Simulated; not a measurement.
# F12Br2Au2, PBE: a self-consistent calculation at fixed positions

Program: an electronic-structure code (development build), plane waves with its own PAW datasets. The cell is strained, with displaced atoms. It was generated, and needn't be a real material.

## Input

Lengths are in Å, energies in eV and positions fractional. Keys for the starting density, mixing and convergence are left out.

```yaml
crystal:
  lattice:
    - [5.207731, 0.027782, -0.022826]
    - [0.029909, 5.621633, -0.029401]
    - [-1.69691, -0.052093, 8.515245]
  atoms:
    - { symbol: F, position: [0.312389, 0.049816, 0.323569] }
    - { symbol: F, position: [0.645062, 0.558332, 0.699473] }
    - { symbol: F, position: [0.839329, 0.867523, 0.41478] }
    - { symbol: F, position: [0.208522, 0.420213, 0.592717] }
    - { symbol: F, position: [0.678778, 0.45788, 0.393293] }
    - { symbol: F, position: [0.283725, 0.978331, 0.618747] }
    - { symbol: F, position: [0.259733, 0.010137, 0.973587] }
    - { symbol: F, position: [0.716135, 0.506017, 0.040233] }
    - { symbol: F, position: [0.172479, 0.408576, 0.911064] }
    - { symbol: F, position: [0.814192, 0.910251, 0.063061] }
    - { symbol: Br, position: [0.445096, 0.254038, 0.677176] }
    - { symbol: Br, position: [0.530024, 0.727406, 0.319897] }
    - { symbol: Au, position: [0.301253, 0.241923, 0.100316] }
    - { symbol: Au, position: [0.724263, 0.741433, 0.905636] }
    - { symbol: F, position: [0.191662, 0.498795, 0.221637] }
    - { symbol: F, position: [0.761249, 0.042741, 0.786614] }
kpoints:
  mp_grid: { grid: [4, 3, 2], shift: [0.0, 0.5, 0.0] }
magnetization:
  spin_polarized: false
scf:
  occupations: { method: fermi_dirac }
  lower_state_search: "off"
hamiltonian:
  pseudopotentials: { kind: paw }
  xc: pbe
basis:
  ecutwfc: 420
```

## Result

- Free energy: -41542.5353 eV per cell, -2596.4085 eV per atom (its zero depends on the PAW datasets)
- Energy extrapolated to zero smearing: -41542.5347 eV per cell
- Valence electrons: 136
- k-points at the start of the run: 14
- Spin: not polarised

Electrons near each atom are the smooth valence density's integral over a sphere (radii in Å: F 0.96, Br 1.40, Au 1.40). The spheres may overlap, only waves up to 11 Å⁻¹ are summed, and the values aren't ionic charges.

| Atom | Electrons |
|---|---|
| F 1 | 6.59 |
| F 2 | 6.71 |
| F 3 | 6.61 |
| F 4 | 6.83 |
| F 5 | 6.68 |
| F 6 | 6.68 |
| F 7 | 6.92 |
| F 8 | 6.79 |
| F 9 | 6.67 |
| F 10 | 6.98 |
| Br 11 | 7.54 |
| Br 12 | 6.56 |
| Au 13 | 18.73 |
| Au 14 | 19.14 |
| F 15 | 6.69 |
| F 16 | 6.69 |

Long-wave Fourier components of the smooth valence density, as its integral over the cell times exp(-iG·r), in electrons:

| h k l | d, Å | Re | Im |
|---|---|---|---|
| 0 0 1 | 8.507 | 24.7 | 0.83 |
| 0 1 0 | 5.621 | -2.08 | -0.87 |
| 1 0 0 | 5.103 | -15.4 | -1.69 |
| 1 0 -1 | 4.821 | 17.8 | 4.34 |
| 0 1 -1 | 4.712 | 7.18 | -1.99 |
| 0 1 1 | 4.668 | -4.62 | 0.73 |
| 0 0 2 | 4.254 | 10.4 | 1.22 |
| 1 0 1 | 4.035 | -11.7 | 2.41 |
| 1 1 0 | 3.794 | -38.0 | -1.93 |
| 1 -1 0 | 3.763 | 42.9 | -8.08 |
| 1 1 -1 | 3.685 | -23.3 | 0.65 |
| 1 0 -2 | 3.645 | 36.5 | -0.53 |
| 1 -1 -1 | 3.635 | 23.8 | 2.76 |
| 0 1 -2 | 3.409 | 26.5 | -1.31 |

This state isn't known to be the ground state.
